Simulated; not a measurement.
# Rb2Be2Cd2Te6, a composed functional: a self-consistent calculation at fixed positions

Program: an electronic-structure code (development build), plane waves with its own PAW datasets. The cell is a known structure type with other elements put in, at an estimated volume. It was generated, and needn't be a real material.

## Input

Lengths are in Å, energies in eV and positions fractional. Keys for the starting density, mixing and convergence are left out.

```yaml
crystal:
  lattice:
    - [4.25531, 0.0, 0.0]
    - [2.127655, -8.06297, 0.0]
    - [0.0, 0.0, -11.176413]
  atoms:
    - { symbol: Rb, position: [0.74838, 0.50324, 0.25] }
    - { symbol: Rb, position: [0.25162, 0.49676, 0.75] }
    - { symbol: Be, position: [0.0, 0.0, 0.5] }
    - { symbol: Be, position: [0.0, 0.0, 0.0] }
    - { symbol: Cd, position: [0.45883, 0.08234, 0.25] }
    - { symbol: Cd, position: [0.54117, 0.91766, 0.75] }
    - { symbol: Te, position: [0.37814, 0.24372, 0.4571] }
    - { symbol: Te, position: [0.62186, 0.75628, 0.9571] }
    - { symbol: Te, position: [0.62186, 0.75628, 0.5429] }
    - { symbol: Te, position: [0.37814, 0.24372, 0.0429] }
    - { symbol: Te, position: [0.0632, 0.8736, 0.25] }
    - { symbol: Te, position: [0.9368, 0.1264, 0.75] }
kpoints:
  mp_grid: { grid: [5, 3, 2], shift: [0.5, 0.0, 0.5] }
magnetization:
  spin_polarized: false
scf:
  occupations: { method: fermi_dirac }
  lower_state_search: "off"
hamiltonian:
  pseudopotentials: { kind: paw }
  xc: { exchange: r2scan, correlation: pbesol }
basis:
  ecutwfc: 500
```

## Result

- Free energy: -65340.4737 eV per cell, -5445.0395 eV per atom (its zero depends on the PAW datasets)
- Energy extrapolated to zero smearing: -65340.3209 eV per cell
- Valence electrons: 158
- k-points at the start of the run: 8
- Spin: not polarised

Electrons near each atom are the smooth valence density's integral over a sphere (radii in Å: Rb 1.40, Be 1.31, Cd 1.40, Te 1.40). The spheres may overlap, only waves up to 11 Å⁻¹ are summed, and the values aren't ionic charges.

| Atom | Electrons |
|---|---|
| Rb 1 | 7.47 |
| Rb 2 | 7.47 |
| Be 3 | 1.09 |
| Be 4 | 1.09 |
| Cd 5 | 18.90 |
| Cd 6 | 18.90 |
| Te 7 | 14.12 |
| Te 8 | 14.12 |
| Te 9 | 14.12 |
| Te 10 | 14.12 |
| Te 11 | 14.18 |
| Te 12 | 14.18 |

Long-wave Fourier components of the smooth valence density, as its integral over the cell times exp(-iG·r), in electrons:

| h k l | d, Å | Re | Im |
|---|---|---|---|
| 0 1 0 | 8.063 | 43.0 | 0.00 |
| 0 1 1 | 6.539 | -12.5 | 0.00 |
| 0 1 -1 | 6.539 | 12.5 | 0.00 |
| 0 0 2 | 5.588 | -26.7 | 0.00 |
| 0 1 2 | 4.593 | -30.4 | 0.00 |
| 0 1 -2 | 4.593 | -30.4 | 0.00 |
| 1 0 0 | 4.114 | -41.5 | 0.00 |
| 1 1 0 | 4.114 | -41.5 | 0.00 |
| 0 2 0 | 4.032 | -18.1 | 0.00 |
| 1 0 1 | 3.861 | -14.3 | 0.00 |
| 1 0 -1 | 3.861 | 14.3 | 0.00 |
| 1 1 1 | 3.861 | 14.3 | 0.00 |
| 1 1 -1 | 3.861 | -14.3 | 0.00 |
| 0 2 1 | 3.792 | -5.29 | 0.00 |

This state isn't known to be the ground state.
